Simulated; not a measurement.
# Os4Ga8, a composed functional: a self-consistent calculation at fixed positions

Program: an electronic-structure code (development build), plane waves with its own PAW datasets. The cell is a slab in vacuum. It was generated, and needn't be a real material.

## Input

Lengths are in Å, energies in eV and positions fractional. Keys for the starting density, mixing and convergence are left out.

```yaml
crystal:
  lattice:
    - [4.818853, 0.0, 0.0]
    - [-2.431412, 4.514794, 0.0]
    - [0.0, 0.0, 17.119527]
  atoms:
    - { symbol: Os, position: [0.371312, 0.957676, 0.217825] }
    - { symbol: Os, position: [0.983695, 0.007306, 0.46195] }
    - { symbol: Os, position: [0.433951, 0.497689, 0.098693] }
    - { symbol: Os, position: [0.004167, 0.61212, 0.331803] }
    - { symbol: Ga, position: [0.985677, 0.03877, 0.117425] }
    - { symbol: Ga, position: [0.401909, 0.952341, 0.386466] }
    - { symbol: Ga, position: [0.466942, 0.009237, 0.065251] }
    - { symbol: Ga, position: [0.874484, 0.962382, 0.303003] }
    - { symbol: Ga, position: [0.908132, 0.466081, 0.18169] }
    - { symbol: Ga, position: [0.370817, 0.43819, 0.449095] }
    - { symbol: Ga, position: [0.981511, 0.482714, 0.012177] }
    - { symbol: Ga, position: [0.415975, 0.44717, 0.255854] }
kpoints:
  mp_grid: { grid: [4, 4, 1], shift: [0.5, 0.5, 0.0] }
magnetization:
  spin_polarized: false
scf:
  occupations: { method: fermi_dirac }
  lower_state_search: "off"
hamiltonian:
  pseudopotentials: { kind: paw }
  xc: { exchange: { slater: 0.59, pbe: 0.41 }, correlation: lda }
basis:
  ecutwfc: 420
```

## Result

- Free energy: -75064.0718 eV per cell, -6255.3393 eV per atom (its zero depends on the PAW datasets)
- Energy extrapolated to zero smearing: -75063.9059 eV per cell
- Valence electrons: 168
- k-points at the start of the run: 8
- Spin: not polarised

Electrons near each atom are the smooth valence density's integral over a sphere (radii in Å: Os 1.40, Ga 1.40). The spheres may overlap, only waves up to 11 Å⁻¹ are summed, and the values aren't ionic charges.

| Atom | Electrons |
|---|---|
| Os 1 | 14.88 |
| Os 2 | 14.84 |
| Os 3 | 14.88 |
| Os 4 | 15.21 |
| Ga 5 | 12.39 |
| Ga 6 | 12.70 |
| Ga 7 | 12.25 |
| Ga 8 | 12.47 |
| Ga 9 | 12.32 |
| Ga 10 | 12.38 |
| Ga 11 | 11.85 |
| Ga 12 | 12.28 |

Long-wave Fourier components of the smooth valence density, as its integral over the cell times exp(-iG·r), in electrons:

| h k l | d, Å | Re | Im |
|---|---|---|---|
| 0 0 1 | 17.119 | 5.77 | -106 |
| 0 0 2 | 8.560 | 0.04 | -4.72 |
| 0 0 3 | 5.707 | -0.58 | -31.4 |
| 0 1 0 | 4.515 | 3.04 | 1.88 |
| 0 1 1 | 4.365 | -8.22 | -10.1 |
| 0 1 -1 | 4.365 | -18.9 | -3.11 |
| 0 0 4 | 4.280 | 3.35 | -3.38 |
| 1 -1 0 | 4.260 | 1.64 | -1.81 |
| 1 0 0 | 4.243 | 6.55 | -18.5 |
| 1 -1 1 | 4.134 | -26.3 | 0.04 |
| 1 -1 -1 | 4.134 | -16.1 | -1.21 |
| 1 0 1 | 4.118 | -14.6 | 4.71 |
| 1 0 -1 | 4.118 | 6.69 | 6.10 |
| 0 1 2 | 3.993 | -11.1 | -3.18 |

This state isn't known to be the ground state.
